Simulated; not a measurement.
# Zn3Mo, PBE: a self-consistent calculation at fixed positions

Program: an electronic-structure code (development build), plane waves with its own PAW datasets. The cell is a known structure type with other elements put in, then strained and with its atoms displaced. It was generated, and needn't be a real material.

## Input

Lengths are in Å, energies in eV and positions fractional. Keys for the starting density, mixing and convergence are left out.

```yaml
crystal:
  lattice:
    - [3.860252, 0.051223, 0.000765]
    - [0.051223, 3.856034, -0.172176]
    - [0.000765, -0.172176, 3.813429]
  atoms:
    - { symbol: Zn, position: [0.997036, 0.490105, 0.496294] }
    - { symbol: Zn, position: [0.501846, 0.978472, 0.482424] }
    - { symbol: Zn, position: [0.485118, 0.509259, 0.994898] }
    - { symbol: Mo, position: [0.991122, 0.97995, 0.96734] }
kpoints:
  mp_grid: { grid: [5, 5, 5], shift: [0.5, 0.5, 0.0] }
magnetization:
  spin_polarized: false
scf:
  occupations: { method: cold, width: 0.0449 }
  lower_state_search: "off"
hamiltonian:
  pseudopotentials: { kind: paw }
  xc: pbe
basis:
  ecutwfc: 420
```

## Result

- Free energy: -14912.9468 eV per cell, -3728.2367 eV per atom (its zero depends on the PAW datasets)
- Energy extrapolated to zero smearing: -14912.9464 eV per cell
- Valence electrons: 50
- k-points at the start of the run: 63
- Spin: not polarised

Electrons near each atom are the smooth valence density's integral over a sphere (radii in Å: Zn 1.40, Mo 1.40). The spheres may overlap, only waves up to 11 Å⁻¹ are summed, and the values aren't ionic charges.

| Atom | Electrons |
|---|---|
| Zn 1 | 11.63 |
| Zn 2 | 11.60 |
| Zn 3 | 11.60 |
| Mo 4 | 12.67 |

Long-wave Fourier components of the smooth valence density, as its integral over the cell times exp(-iG·r), in electrons:

| h k l | d, Å | Re | Im |
|---|---|---|---|
| 1 0 0 | 3.859 | 0.15 | -0.06 |
| 0 1 0 | 3.843 | -0.02 | 2.47 |
| 0 0 1 | 3.802 | -0.07 | 0.99 |
| 0 1 -1 | 2.833 | -0.93 | 0.28 |
| 1 1 0 | 2.760 | -1.09 | -0.08 |
| 1 0 1 | 2.711 | -1.34 | 1.23 |
| 1 0 -1 | 2.705 | -1.26 | -2.45 |
| 1 -1 0 | 2.688 | -1.19 | 2.22 |
| 0 1 1 | 2.589 | -1.49 | 1.08 |
| 1 1 -1 | 2.304 | 26.8 | 0.40 |
| 1 -1 1 | 2.264 | 26.2 | 1.60 |
| 1 1 1 | 2.170 | 24.7 | 4.60 |
| 1 -1 -1 | 2.131 | 24.4 | -2.65 |
| 2 0 0 | 1.930 | 22.3 | 1.67 |

This state isn't known to be the ground state.
